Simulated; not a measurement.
# MgCd, a composed functional: a self-consistent calculation at fixed positions

Program: an electronic-structure code (development build), plane waves with its own PAW datasets. The cell is a known structure type with other elements put in, then strained and with its atoms displaced. It was generated, and needn't be a real material.

## Input

Lengths are in Å, energies in eV and positions fractional. Keys for the starting density, mixing and convergence are left out.

```yaml
crystal:
  lattice:
    - [3.364061, 0.129058, 0.017637]
    - [0.129058, 3.410941, -0.015424]
    - [0.017637, -0.015424, 3.375095]
  atoms:
    - { symbol: Mg, position: [0.955891, 0.98297, 0.950468] }
    - { symbol: Cd, position: [0.445088, 0.559974, 0.556907] }
kpoints:
  mp_grid: { grid: [3, 3, 3], shift: [0, 0, 0] }
magnetization:
  spin_polarized: false
scf:
  occupations: { method: fermi_dirac }
hamiltonian:
  pseudopotentials: { kind: paw }
  xc: { preset: r2scan0, exx: 0.399 }
basis:
  ecutwfc: 500
```

## Result

The hybrid ran on the mesh above. Its free energy and density were then corrected to a 5×5×5 mesh, by adding the change that an r2SCAN run showed between the two meshes.

- Free energy: -10193.4245 eV per cell, -5096.7123 eV per atom (its zero depends on the PAW datasets)
- Valence electrons: 30
- k-points at the start of the run: 14
- Spin: not polarised

Electrons near each atom are the smooth valence density's integral over a sphere (radii in Å: Mg 1.40, Cd 1.40). The spheres may overlap, only waves up to 11 Å⁻¹ are summed, and the values aren't ionic charges.

| Atom | Electrons |
|---|---|
| Mg 1 | 9.06 |
| Cd 2 | 18.91 |

Long-wave Fourier components of the smooth valence density, as its integral over the cell times exp(-iG·r), in electrons:

| h k l | d, Å | Re | Im |
|---|---|---|---|
| 0 1 0 | 3.403 | -6.13 | 6.20 |
| 0 0 1 | 3.375 | -6.49 | 7.40 |
| 1 0 0 | 3.357 | -6.47 | -2.87 |
| 1 1 0 | 2.486 | 17.6 | 2.05 |
| 0 1 -1 | 2.408 | 17.5 | -1.51 |
| 1 0 1 | 2.393 | 16.5 | 3.38 |
| 0 1 1 | 2.385 | 14.0 | -4.91 |
| 1 0 -1 | 2.367 | 14.7 | 6.93 |
| 1 -1 0 | 2.304 | 14.2 | 8.17 |
| 1 1 1 | 2.003 | -4.11 | 7.23 |
| 1 1 -1 | 2.001 | -2.98 | -2.54 |
| 1 -1 1 | 1.915 | -3.17 | -0.52 |
| 1 -1 -1 | 1.890 | 1.47 | -8.34 |
| 0 2 0 | 1.702 | 10.4 | -3.94 |

A later search on this cell and these settings reached a state 12 meV per atom lower, so the state above isn't the ground state.
